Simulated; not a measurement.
# KSb5, r2SCAN: a self-consistent calculation at fixed positions

Program: an electronic-structure code (development build), plane waves with its own PAW datasets. The system is an isolated atom, molecule or cluster in a periodic box.

## Input

Lengths are in Å, energies in eV and positions fractional. Keys for the starting density, mixing and convergence are left out.

```yaml
crystal:
  lattice:
    - [12.148775, 0.0, 0.0]
    - [0.0, 12.148775, 0.0]
    - [0.0, 0.0, 12.148775]
  atoms:
    - { symbol: K, position: [0.5, 0.5, 0.5] }
    - { symbol: Sb, position: [0.294481681, 0.50002488, 0.410251116] }
    - { symbol: Sb, position: [0.566827292, 0.292695504, 0.465580449] }
    - { symbol: Sb, position: [0.566827292, 0.707354255, 0.465580449] }
    - { symbol: Sb, position: [0.631690202, 0.403467443, 0.341616938] }
    - { symbol: Sb, position: [0.698166371, 0.610796818, 0.534214627] }
kpoints:
  mp_grid: { grid: [1, 1, 1], shift: [0.0, 0.0, 0.0] }
magnetization:
  spin_polarized: false
scf:
  occupations: { method: gaussian, width: 0.0267 }
  lower_state_search: "off"
hamiltonian:
  pseudopotentials: { kind: paw }
  xc: r2scan
basis:
  ecutwfc: 500
```

## Result

- Free energy: -34023.7780 eV per cell, -5670.6297 eV per atom (its zero depends on the PAW datasets)
- Energy extrapolated to zero smearing: -34023.7660 eV per cell
- Valence electrons: 84
- k-points at the start of the run: 1
- Spin: not polarised

Electrons near each atom are the smooth valence density's integral over a sphere (radii in Å: K 1.40, Sb 1.40). The spheres may overlap, only waves up to 11 Å⁻¹ are summed, and the values aren't ionic charges.

| Atom | Electrons |
|---|---|
| K 1 | 8.27 |
| Sb 2 | 12.91 |
| Sb 3 | 13.50 |
| Sb 4 | 13.52 |
| Sb 5 | 13.48 |
| Sb 6 | 13.53 |

Long-wave Fourier components of the smooth valence density, as its integral over the cell times exp(-iG·r), in electrons:

| h k l | d, Å | Re | Im |
|---|---|---|---|
| 0 0 1 | 12.149 | -70.8 | -23.0 |
| 0 1 0 | 12.149 | -53.5 | 1.05 |
| 1 0 0 | 12.149 | -53.1 | 21.9 |
| 0 1 1 | 8.591 | 35.1 | 12.0 |
| 0 1 -1 | 8.591 | 52.1 | -20.7 |
| 1 0 1 | 8.591 | 46.5 | -3.48 |
| 1 0 -1 | 8.591 | 44.5 | -32.6 |
| 1 1 0 | 8.591 | 27.2 | -5.54 |
| 1 -1 0 | 8.591 | 32.4 | -10.5 |
| 1 1 1 | 7.014 | -13.1 | -9.81 |
| 1 1 -1 | 7.014 | -26.0 | 21.2 |
| 1 -1 1 | 7.014 | -32.6 | 3.34 |
| 1 -1 -1 | 7.014 | -26.0 | 8.52 |
| 0 0 2 | 6.074 | 42.9 | 28.8 |

This state isn't known to be the ground state.
